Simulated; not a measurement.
# ScMn4Al8, r2SCAN: a self-consistent calculation at fixed positions

Program: an electronic-structure code (development build), plane waves with its own PAW datasets. The cell is strained, with displaced atoms. It was generated, and needn't be a real material.

## Input

Lengths are in Å, energies in eV and positions fractional. Keys for the starting density, mixing and convergence are left out.

```yaml
crystal:
  lattice:
    - [0.007037, -0.109458, 5.123396]
    - [4.452826, -4.503657, 2.662634]
    - [4.412455, 4.470323, -2.650441]
  atoms:
    - { symbol: Sc, position: [0.981636, 0.011702, 0.999955] }
    - { symbol: Mn, position: [0.499922, 0.977647, 0.50264] }
    - { symbol: Mn, position: [0.486179, 0.515534, 0.993669] }
    - { symbol: Mn, position: [0.040693, 0.961822, 0.502356] }
    - { symbol: Mn, position: [0.988021, 0.506211, 0.994847] }
    - { symbol: Al, position: [0.511342, 0.767674, 0.778427] }
    - { symbol: Al, position: [0.275391, 0.22446, 0.781226] }
    - { symbol: Al, position: [0.540926, 0.217146, 0.247814] }
    - { symbol: Al, position: [0.706372, 0.765615, 0.198197] }
    - { symbol: Al, position: [0.003935, 0.303896, 0.318197] }
    - { symbol: Al, position: [0.352196, 0.664292, 0.344677] }
    - { symbol: Al, position: [0.002268, 0.634724, 0.663539] }
    - { symbol: Al, position: [0.677427, 0.329075, 0.696782] }
kpoints:
  mp_grid: { grid: [4, 3, 3], shift: [0.5, 0.5, 0.0] }
magnetization:
  spin_polarized: false
scf:
  occupations: { method: methfessel_paxton, width: 0.0514 }
  lower_state_search: "off"
hamiltonian:
  pseudopotentials: { kind: paw }
  xc: r2scan
basis:
  ecutwfc: 500
```

## Result

- Free energy: -22080.6936 eV per cell, -1698.5149 eV per atom (its zero depends on the PAW datasets)
- Energy extrapolated to zero smearing: -22080.6930 eV per cell
- Valence electrons: 95
- k-points at the start of the run: 18
- Spin: not polarised

Electrons near each atom are the smooth valence density's integral over a sphere (radii in Å: Sc 1.40, Mn 1.40, Al 1.40). The spheres may overlap, only waves up to 11 Å⁻¹ are summed, and the values aren't ionic charges.

| Atom | Electrons |
|---|---|
| Sc 1 | 9.43 |
| Mn 2 | 14.75 |
| Mn 3 | 14.86 |
| Mn 4 | 14.79 |
| Mn 5 | 14.86 |
| Al 6 | 2.53 |
| Al 7 | 2.29 |
| Al 8 | 2.23 |
| Al 9 | 2.38 |
| Al 10 | 2.20 |
| Al 11 | 2.25 |
| Al 12 | 2.21 |
| Al 13 | 2.22 |

Long-wave Fourier components of the smooth valence density, as its integral over the cell times exp(-iG·r), in electrons:

| h k l | d, Å | Re | Im |
|---|---|---|---|
| 0 1 0 | 6.290 | 6.01 | 6.01 |
| 0 0 1 | 6.243 | 7.12 | 1.61 |
| 1 1 -1 | 4.517 | 6.34 | 2.05 |
| 1 1 0 | 4.438 | 6.72 | -2.96 |
| 0 1 1 | 4.433 | -40.4 | -4.50 |
| 0 1 -1 | 4.429 | -40.1 | -2.50 |
| 1 0 -1 | 4.429 | 6.64 | 4.43 |
| 1 0 0 | 4.353 | 5.68 | -1.86 |
| 1 2 -1 | 3.201 | 6.21 | 1.42 |
| 1 1 -2 | 3.185 | 6.40 | -2.41 |
| 1 2 0 | 3.173 | 6.88 | 0.04 |
| 1 0 -2 | 3.154 | 5.89 | -1.97 |
| 0 2 0 | 3.145 | 43.9 | 3.59 |
| 0 0 2 | 3.122 | 45.5 | 1.12 |

This state isn't known to be the ground state.
